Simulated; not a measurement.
# CdPdAu3Li, r2SCAN: a self-consistent calculation at fixed positions

Program: an electronic-structure code (development build), plane waves with its own PAW datasets. The cell is a stack of two films. It was generated, and needn't be a real material.

## Input

Lengths are in Å, energies in eV and positions fractional. Keys for the starting density, mixing and convergence are left out.

```yaml
crystal:
  lattice:
    - [3.506205, -0.007067, 0.01208]
    - [-0.007676, 3.759536, 0.00191]
    - [0.027462, 0.003998, 7.824939]
  atoms:
    - { symbol: Cd, position: [0.242996, 0.404722, 0.229843] }
    - { symbol: Pd, position: [0.749204, 0.915656, 0.09833] }
    - { symbol: Au, position: [0.330985, 0.773297, 0.470904] }
    - { symbol: Au, position: [0.466721, 0.209538, 0.819982] }
    - { symbol: Au, position: [0.93462, 0.237395, 0.521373] }
    - { symbol: Li, position: [0.90674, 0.745568, 0.777309] }
kpoints:
  mp_grid: { grid: [5, 5, 3], shift: [0.0, 0.0, 0.0] }
magnetization:
  spin_polarized: false
scf:
  occupations: { method: fermi_dirac, width: 0.0158 }
  lower_state_search: "off"
hamiltonian:
  pseudopotentials: { kind: paw }
  xc: r2scan
basis:
  ecutwfc: 500
```

## Result

- Free energy: -54948.1645 eV per cell, -9158.0274 eV per atom (its zero depends on the PAW datasets)
- Energy extrapolated to zero smearing: -54948.1638 eV per cell
- Valence electrons: 98
- k-points at the start of the run: 38
- Spin: not polarised

Electrons near each atom are the smooth valence density's integral over a sphere (radii in Å: Cd 1.40, Pd 1.40, Au 1.40, Li 1.40). The spheres may overlap, only waves up to 11 Å⁻¹ are summed, and the values aren't ionic charges.

| Atom | Electrons |
|---|---|
| Cd 1 | 19.05 |
| Pd 2 | 17.24 |
| Au 3 | 18.39 |
| Au 4 | 17.86 |
| Au 5 | 18.33 |
| Li 6 | 3.11 |

Long-wave Fourier components of the smooth valence density, as its integral over the cell times exp(-iG·r), in electrons:

| h k l | d, Å | Re | Im |
|---|---|---|---|
| 0 0 1 | 7.825 | -10.7 | -10.5 |
| 0 0 2 | 3.912 | 5.29 | -4.02 |
| 0 1 0 | 3.760 | 5.64 | -13.2 |
| 1 0 0 | 3.506 | -5.01 | -9.60 |
| 0 1 1 | 3.390 | 15.1 | 7.61 |
| 0 1 -1 | 3.387 | -3.08 | -8.82 |
| 1 0 1 | 3.208 | -18.4 | 5.72 |
| 1 0 -1 | 3.191 | -2.04 | 20.4 |
| 0 1 2 | 2.712 | 17.7 | 9.38 |
| 0 1 -2 | 2.709 | 9.46 | 16.9 |
| 1 0 2 | 2.620 | 21.3 | -0.45 |
| 0 0 3 | 2.608 | -36.1 | -4.06 |
| 1 0 -2 | 2.602 | -3.37 | 22.6 |
| 1 -1 0 | 2.569 | -0.85 | 20.6 |

This state isn't known to be the ground state.
